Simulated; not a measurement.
# SmCd, r2SCAN: a self-consistent calculation at fixed positions

Program: an electronic-structure code (development build), plane waves with its own PAW datasets. The cell is a known structure type with other elements put in, at an estimated volume. It was generated, and needn't be a real material.

## Input

Lengths are in Å, energies in eV and positions fractional. Keys for the starting density, mixing and convergence are left out.

```yaml
crystal:
  lattice:
    - [3.844543, 0.0, 0.0]
    - [0.0, 3.844543, 0.0]
    - [0.0, 0.0, 3.957266]
  atoms:
    - { symbol: Sm, position: [0.5, 0.5, 0.5] }
    - { symbol: Cd, position: [0.0, 0.0, 0.0] }
kpoints:
  mp_grid: { grid: [5, 5, 5], shift: [0.0, 0.0, 0.0] }
magnetization:
  spin_polarized: false
scf:
  occupations: { method: fermi_dirac }
  lower_state_search: standard
hamiltonian:
  pseudopotentials: { kind: paw }
  xc: r2scan
basis:
  ecutwfc: 500
```

## Result

- Free energy: -16522.0731 eV per cell, -8261.0366 eV per atom (its zero depends on the PAW datasets)
- Energy extrapolated to zero smearing: -16521.9911 eV per cell
- Valence electrons: 36
- k-points at the start of the run: 63 (the crystal's symmetry wasn't imposed)
- Spin: not polarised

Electrons near each atom are the smooth valence density's integral over a sphere (radii in Å: Sm 1.40, Cd 1.40). The spheres may overlap, only waves up to 11 Å⁻¹ are summed, and the values aren't ionic charges.

| Atom | Electrons |
|---|---|
| Sm 1 | 13.65 |
| Cd 2 | 18.80 |

Long-wave Fourier components of the smooth valence density, as the integral over the cell of the density times exp(-iG·r), in electrons:

| h k l | d, Å | Re | Im |
|---|---|---|---|
| 0 0 1 | 3.957 | 4.95 | 0.00 |
| 0 1 0 | 3.845 | 4.96 | 0.00 |
| 1 0 0 | 3.845 | 4.96 | 0.00 |
| 0 1 1 | 2.757 | 20.6 | 0.00 |
| 0 1 -1 | 2.757 | 20.6 | 0.00 |
| 1 0 1 | 2.757 | 20.6 | 0.00 |
| 1 0 -1 | 2.757 | 20.6 | 0.00 |
| 1 1 0 | 2.719 | 20.4 | 0.00 |
| 1 -1 0 | 2.719 | 20.4 | 0.00 |
| 1 1 1 | 2.241 | 4.14 | 0.00 |
| 1 1 -1 | 2.241 | 4.11 | 0.00 |
| 1 -1 1 | 2.241 | 4.14 | 0.00 |
| 1 -1 -1 | 2.241 | 4.14 | 0.00 |
| 0 0 2 | 1.979 | 14.2 | 0.00 |

This state isn't known to be the ground state. Spin polarisation was switched off, and a magnetic state may lie much lower.
